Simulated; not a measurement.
# Se8Cu4Ho4, r2SCAN: a self-consistent calculation at fixed positions

Program: an electronic-structure code (development build), plane waves with its own PAW datasets. The cell is a known structure type with other elements put in, then strained and with its atoms displaced. It was generated, and needn't be a real material.

## Input

Lengths are in Å, energies in eV and positions fractional. Keys for the starting density, mixing and convergence are left out.

```yaml
crystal:
  lattice:
    - [6.432497, 0.027752, -0.185033]
    - [0.030904, 6.979655, -0.014086]
    - [-1.071184, -0.017072, 6.95472]
  atoms:
    - { symbol: Se, position: [0.610019, 0.279562, 0.998305] }
    - { symbol: Se, position: [0.472221, 0.756235, 0.525018] }
    - { symbol: Se, position: [0.453966, 0.759052, 0.981825] }
    - { symbol: Se, position: [0.592057, 0.192662, 0.531141] }
    - { symbol: Se, position: [0.100373, 0.375975, 0.268717] }
    - { symbol: Se, position: [0.86529, 0.894849, 0.213752] }
    - { symbol: Se, position: [0.903547, 0.609705, 0.708361] }
    - { symbol: Se, position: [0.135908, 0.096415, 0.804009] }
    - { symbol: Cu, position: [0.032687, 0.639388, 0.023206] }
    - { symbol: Cu, position: [0.934147, 0.148287, 0.445803] }
    - { symbol: Cu, position: [0.907128, 0.34364, 0.962439] }
    - { symbol: Cu, position: [0.040767, 0.854393, 0.536731] }
    - { symbol: Ho, position: [0.303041, 0.039109, 0.166775] }
    - { symbol: Ho, position: [0.67501, 0.566408, 0.265144] }
    - { symbol: Ho, position: [0.689409, 0.950565, 0.80759] }
    - { symbol: Ho, position: [0.351974, 0.438238, 0.726016] }
kpoints:
  mp_grid: { grid: [3, 3, 3], shift: [0.5, 0.0, 0.0] }
magnetization:
  spin_polarized: false
scf:
  occupations: { method: fermi_dirac }
  lower_state_search: standard
hamiltonian:
  pseudopotentials: { kind: paw }
  xc: r2scan
basis:
  ecutwfc: 500
```

## Result

- Free energy: -115677.8272 eV per cell, -7229.8642 eV per atom (its zero depends on the PAW datasets)
- Energy extrapolated to zero smearing: -115677.1374 eV per cell
- Valence electrons: 288
- k-points at the start of the run: 14
- Spin: not polarised

Electrons near each atom are the smooth valence density's integral over a sphere (radii in Å: Se 1.40, Cu 1.40, Ho 1.40). The spheres may overlap, only waves up to 11 Å⁻¹ are summed, and the values aren't ionic charges.

| Atom | Electrons |
|---|---|
| Se 1 | 15.73 |
| Se 2 | 15.26 |
| Se 3 | 15.46 |
| Se 4 | 15.28 |
| Se 5 | 15.27 |
| Se 6 | 15.33 |
| Se 7 | 15.32 |
| Se 8 | 15.28 |
| Cu 9 | 18.77 |
| Cu 10 | 18.79 |
| Cu 11 | 19.27 |
| Cu 12 | 18.73 |
| Ho 13 | 18.98 |
| Ho 14 | 19.03 |
| Ho 15 | 19.23 |
| Ho 16 | 18.96 |

Long-wave Fourier components of the smooth valence density, as the integral over the cell of the density times exp(-iG·r), in electrons:

| h k l | d, Å | Re | Im |
|---|---|---|---|
| 0 1 0 | 6.979 | 7.58 | 1.21 |
| 0 0 1 | 6.921 | 15.3 | 7.08 |
| 1 0 0 | 6.329 | 24.2 | 20.4 |
| 1 0 -1 | 5.157 | -5.31 | 9.88 |
| 0 1 -1 | 4.923 | -17.4 | -3.48 |
| 0 1 1 | 4.906 | -19.6 | -3.80 |
| 1 1 0 | 4.707 | -1.19 | -7.21 |
| 1 -1 0 | 4.670 | 2.20 | 0.72 |
| 1 0 1 | 4.300 | 2.38 | -10.7 |
| 1 1 -1 | 4.166 | 2.97 | -14.9 |
| 1 -1 -1 | 4.130 | -17.4 | -4.89 |
| 1 1 1 | 3.666 | -57.0 | -9.37 |
| 1 -1 1 | 3.656 | -42.0 | -14.2 |
| 0 2 0 | 3.490 | -5.95 | -0.44 |

This state isn't known to be the ground state. Spin polarisation was switched off, and a magnetic state may lie much lower.
